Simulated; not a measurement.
# NiFe, PBE: a self-consistent calculation at fixed positions

Program: an electronic-structure code (development build), plane waves with its own PAW datasets. The cell is a known structure type with other elements put in, at an estimated volume, with no exact symmetry. It was generated, and needn't be a real material.

## Input

Lengths are in Å, energies in eV and positions fractional. Keys for the starting density, mixing and convergence are left out.

```yaml
crystal:
  lattice:
    - [2.51377476, 0.06565152, 0.12411437]
    - [0.04858877, 2.53922881, -0.01200261]
    - [-0.0463613, -0.06191093, 3.73397798]
  atoms:
    - { symbol: Ni, position: [0.027264747, 0.999095035, 0.003584338], spin: 1.35, spin_axis: [0.0, 0.0, 1.0] }
    - { symbol: Fe, position: [0.520928089, 0.479299421, 0.502536682], spin: 2.69, spin_axis: [0.86603, 0.0, 0.5] }
kpoints:
  mp_grid: { grid: [7, 7, 5], shift: [0.0, 0.5, 0.0] }
magnetization:
  noncollinear: true
  spin_orbit: false
scf:
  occupations: { method: cold, width: 0.0685 }
hamiltonian:
  pseudopotentials: { kind: paw }
  xc: pbe
basis:
  ecutwfc: 420
```

## Result

The moments were held by a constraint that the input above leaves out: spin_locking {"lock_directions": true}.

- Free energy: -10320.1675 eV per cell, -5160.0838 eV per atom (its zero depends on the PAW datasets)
- Energy extrapolated to zero smearing: -10320.1676 eV per cell
- Valence electrons: 34
- k-points at the start of the run: 123
- Spin: spinor wavefunctions
- Total spin moment of the cell: about (2.3, 0.0, 1.8) μB

Electrons near each atom are the smooth valence density's integral over a sphere (radii in Å: Ni 1.38, Fe 1.40). The spheres may overlap, only waves up to 11 Å⁻¹ are summed, and the values aren't ionic charges. The spin moments are the program's own, under a smooth weight round each atom that overlaps its neighbours', so an atom can show some of a neighbour's spin and they needn't add up to the total.

| Atom | Electrons | Spin moment (x, y, z), μB |
|---|---|---|
| Ni 1 | 17.83 | 0.02, 0.00, 0.51 |
| Fe 2 | 15.78 | 2.26, 0.00, 1.30 |

Long-wave Fourier components of the smooth valence density, as its integral over the cell times exp(-iG·r), in electrons:

| h k l | d, Å | Re | Im |
|---|---|---|---|
| 0 0 1 | 3.731 | 2.18 | -0.13 |
| 0 1 0 | 2.537 | 2.28 | -1.26 |
| 1 0 0 | 2.513 | 2.11 | -0.78 |
| 1 0 1 | 2.122 | 19.5 | -3.40 |
| 0 1 -1 | 2.121 | 19.7 | 1.59 |
| 0 1 1 | 2.075 | 19.3 | 0.81 |
| 1 0 -1 | 2.049 | 19.0 | -2.56 |
| 0 0 2 | 1.866 | 17.6 | -0.69 |
| 1 1 0 | 1.828 | 17.1 | -1.60 |
| 1 -1 0 | 1.746 | 16.1 | -3.49 |
| 1 1 1 | 1.648 | 1.81 | -1.51 |
| 1 1 -1 | 1.635 | 1.86 | -1.33 |
| 1 -1 1 | 1.607 | 2.02 | 0.11 |
| 1 -1 -1 | 1.556 | 2.01 | 0.26 |
